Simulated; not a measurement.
# Co2Ce2Al, PBE: a self-consistent calculation at fixed positions

Program: an electronic-structure code (development build), plane waves with its own PAW datasets. The cell is a known structure type with other elements put in, then strained and with its atoms displaced. It was generated, and needn't be a real material.

## Input

Lengths are in Å, energies in eV and positions fractional. Keys for the starting density, mixing and convergence are left out.

```yaml
crystal:
  lattice:
    - [0.061161, 5.579435, -0.054079]
    - [4.098817, 0.045645, 0.0077]
    - [2.071898, 2.854946, -4.37181]
  atoms:
    - { symbol: Co, position: [0.737122, 0.472402, 0.992574] }
    - { symbol: Co, position: [0.25545, 0.463679, 0.016375] }
    - { symbol: Ce, position: [0.304037, 0.767503, 0.397296] }
    - { symbol: Ce, position: [0.670766, 0.245706, 0.612203] }
    - { symbol: Al, position: [0.013343, 0.01479, 0.986103] }
kpoints:
  mp_grid: { grid: [4, 5, 4], shift: [0.0, 0.5, 0.0] }
magnetization:
  spin_polarized: false
scf:
  occupations: { method: fermi_dirac, width: 0.0533 }
  lower_state_search: "off"
hamiltonian:
  pseudopotentials: { kind: paw }
  xc: pbe
basis:
  ecutwfc: 420
```

## Result

- Free energy: -23942.2538 eV per cell, -4788.4508 eV per atom (its zero depends on the PAW datasets)
- Energy extrapolated to zero smearing: -23942.2005 eV per cell
- Valence electrons: 61
- k-points at the start of the run: 42
- Spin: not polarised

Electrons near each atom are the smooth valence density's integral over a sphere (radii in Å: Co 1.39, Ce 1.40, Al 1.40). The spheres may overlap, only waves up to 11 Å⁻¹ are summed, and the values aren't ionic charges.

| Atom | Electrons |
|---|---|
| Co 1 | 16.67 |
| Co 2 | 16.72 |
| Ce 3 | 9.40 |
| Ce 4 | 9.46 |
| Al 5 | 2.27 |

Long-wave Fourier components of the smooth valence density, as its integral over the cell times exp(-iG·r), in electrons:

| h k l | d, Å | Re | Im |
|---|---|---|---|
| 1 0 1 | 4.737 | -6.35 | -0.17 |
| 1 0 0 | 4.654 | -6.50 | -0.70 |
| 0 0 1 | 4.348 | 19.2 | -0.33 |
| 0 1 0 | 3.713 | -25.3 | -5.74 |
| 0 1 1 | 3.701 | -19.2 | -5.32 |
| 1 1 1 | 3.338 | -7.08 | 0.38 |
| 1 -1 0 | 3.268 | -6.80 | -1.58 |
| 2 0 1 | 2.789 | -15.7 | 0.54 |
| 1 1 2 | 2.659 | 9.07 | 0.61 |
| 1 1 0 | 2.637 | 7.17 | 0.34 |
| 1 -1 1 | 2.631 | 10.5 | -0.13 |
| 1 -1 -1 | 2.594 | 3.90 | 0.48 |
| 1 0 2 | 2.593 | 0.90 | 0.28 |
| 1 0 -1 | 2.552 | 6.34 | 0.63 |

This state isn't known to be the ground state.
